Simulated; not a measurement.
# Na3F3O3Mo, r2SCAN: a self-consistent calculation at fixed positions

Program: an electronic-structure code (development build), plane waves with its own PAW datasets. The cell is a slab in vacuum. It was generated, and needn't be a real material.

## Input

Lengths are in Å, energies in eV and positions fractional. Keys for the starting density, mixing and convergence are left out.

```yaml
crystal:
  lattice:
    - [5.728706, 0.0, 0.0]
    - [0.237305, -5.821217, 0.0]
    - [0.0, 0.0, 19.58531889]
  atoms:
    - { symbol: Na, position: [0.855572, 0.665202, 0.5336649] }
    - { symbol: F, position: [0.69963, 0.761038, 0.44368334] }
    - { symbol: F, position: [0.150821, 0.898307, 0.4891306] }
    - { symbol: F, position: [0.7699, 0.015457, 0.54413687] }
    - { symbol: O, position: [0.062841, 0.328737, 0.47301409] }
    - { symbol: O, position: [0.611346, 0.256832, 0.43399855] }
    - { symbol: O, position: [0.500769, 0.546603, 0.56600145] }
    - { symbol: Mo, position: [0.894427, 0.108681, 0.44940917] }
    - { symbol: Na, position: [0.3498, 0.128215, 0.54014282] }
    - { symbol: Na, position: [0.404706, 0.598124, 0.44056203] }
kpoints:
  mp_grid: { grid: [3, 3, 1], shift: [0.0, 0.5, 0.0] }
magnetization:
  spin_polarized: false
scf:
  occupations: { method: fermi_dirac, width: 0.0908 }
  lower_state_search: "off"
hamiltonian:
  pseudopotentials: { kind: paw }
  xc: r2scan
efield:
  axis: 3
  dipole_correction: true
basis:
  ecutwfc: 500
```

## Result

- Free energy: -13569.1562 eV per cell, -1356.9156 eV per atom (its zero depends on the PAW datasets)
- Energy extrapolated to zero smearing: -13568.9984 eV per cell
- Valence electrons: 80
- k-points at the start of the run: 5
- Spin: not polarised

Electrons near each atom are the smooth valence density's integral over a sphere (radii in Å: Na 1.40, F 0.96, O 0.95, Mo 1.40). The spheres may overlap, only waves up to 11 Å⁻¹ are summed, and the values aren't ionic charges.

| Atom | Electrons |
|---|---|
| Na 1 | 8.59 |
| F 2 | 6.75 |
| F 3 | 6.78 |
| F 4 | 6.71 |
| O 5 | 5.78 |
| O 6 | 5.63 |
| O 7 | 5.35 |
| Mo 8 | 13.42 |
| Na 9 | 8.34 |
| Na 10 | 8.49 |

Long-wave Fourier components of the smooth valence density, as its integral over the cell times exp(-iG·r), in electrons:

| h k l | d, Å | Re | Im |
|---|---|---|---|
| 0 0 1 | 19.585 | -75.7 | -5.35 |
| 0 0 2 | 9.793 | 63.6 | 9.50 |
| 0 0 3 | 6.528 | -46.2 | -11.6 |
| 0 1 0 | 5.821 | 7.62 | -0.27 |
| 1 0 0 | 5.724 | 0.02 | 11.5 |
| 0 1 1 | 5.580 | -9.24 | -0.14 |
| 0 1 -1 | 5.580 | -6.13 | 0.40 |
| 1 0 1 | 5.494 | 1.03 | -11.7 |
| 1 0 -1 | 5.494 | -2.86 | -9.24 |
| 0 1 2 | 5.004 | 10.6 | 0.43 |
| 0 1 -2 | 5.004 | 5.10 | 0.01 |
| 1 0 2 | 4.942 | 0.07 | 9.88 |
| 1 0 -2 | 4.942 | 6.66 | 5.24 |
| 0 0 4 | 4.896 | 26.5 | 11.3 |

This state isn't known to be the ground state.
